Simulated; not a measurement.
# O3PbTi, PBEsol: a self-consistent calculation at fixed positions

Program: an electronic-structure code (development build), plane waves with its own PAW datasets. The cell matches entry 1521255 of the Crystallography Open Database, at 1.000 times its volume per atom.

## Input

Lengths are in Å, energies in eV and positions fractional. Keys for the starting density, mixing and convergence are left out.

```yaml
crystal:
  lattice:
    - [3.9039, 0.0, 0.0]
    - [0.0, 3.9039, 0.0]
    - [0.0, 0.0, 4.1348]
  atoms:
    - { symbol: O, position: [0.5, 0.0, 0.613] }
    - { symbol: O, position: [0.0, 0.5, 0.613] }
    - { symbol: O, position: [0.5, 0.5, 0.1339] }
    - { symbol: Pb, position: [0.0, 0.0, 0.0] }
    - { symbol: Ti, position: [0.5, 0.5, 0.5281] }
kpoints:
  mp_grid: { grid: [5, 5, 4], shift: [0.5, 0.5, 0.0] }
magnetization:
  spin_polarized: false
scf:
  occupations: { method: fermi_dirac }
  lower_state_search: "off"
hamiltonian:
  pseudopotentials: { kind: paw }
  xc: pbesol
basis:
  ecutwfc: 420
```

## Result

- Free energy: -15915.3332 eV per cell, -3183.0666 eV per atom (its zero depends on the PAW datasets)
- Energy extrapolated to zero smearing: -15915.3332 eV per cell
- Valence electrons: 44
- k-points at the start of the run: 18
- Spin: not polarised

Electrons near each atom are the smooth valence density's integral over a sphere (radii in Å: O 0.95, Pb 1.40, Ti 1.40). The spheres may overlap, only waves up to 11 Å⁻¹ are summed, and the values aren't ionic charges.

| Atom | Electrons |
|---|---|
| O 1 | 5.68 |
| O 2 | 5.68 |
| O 3 | 5.78 |
| Pb 4 | 11.84 |
| Ti 5 | 12.56 |

Long-wave Fourier components of the smooth valence density, as its integral over the cell times exp(-iG·r), in electrons:

| h k l | d, Å | Re | Im |
|---|---|---|---|
| 0 0 1 | 4.135 | -3.51 | 4.42 |
| 0 1 0 | 3.904 | -4.34 | 0.00 |
| 1 0 0 | 3.904 | -4.34 | 0.00 |
| 0 1 1 | 2.839 | 10.9 | 2.00 |
| 0 1 -1 | 2.839 | 10.9 | -2.00 |
| 1 0 1 | 2.839 | 10.9 | 2.00 |
| 1 0 -1 | 2.839 | 10.9 | -2.00 |
| 1 1 0 | 2.760 | 9.28 | 0.00 |
| 1 -1 0 | 2.760 | 9.28 | 0.00 |
| 1 1 1 | 2.296 | 7.61 | -6.42 |
| 1 1 -1 | 2.296 | 7.61 | 6.42 |
| 1 -1 1 | 2.296 | 7.61 | -6.42 |
| 1 -1 -1 | 2.296 | 7.61 | 6.42 |
| 0 0 2 | 2.067 | 9.74 | -11.1 |

This state isn't known to be the ground state.
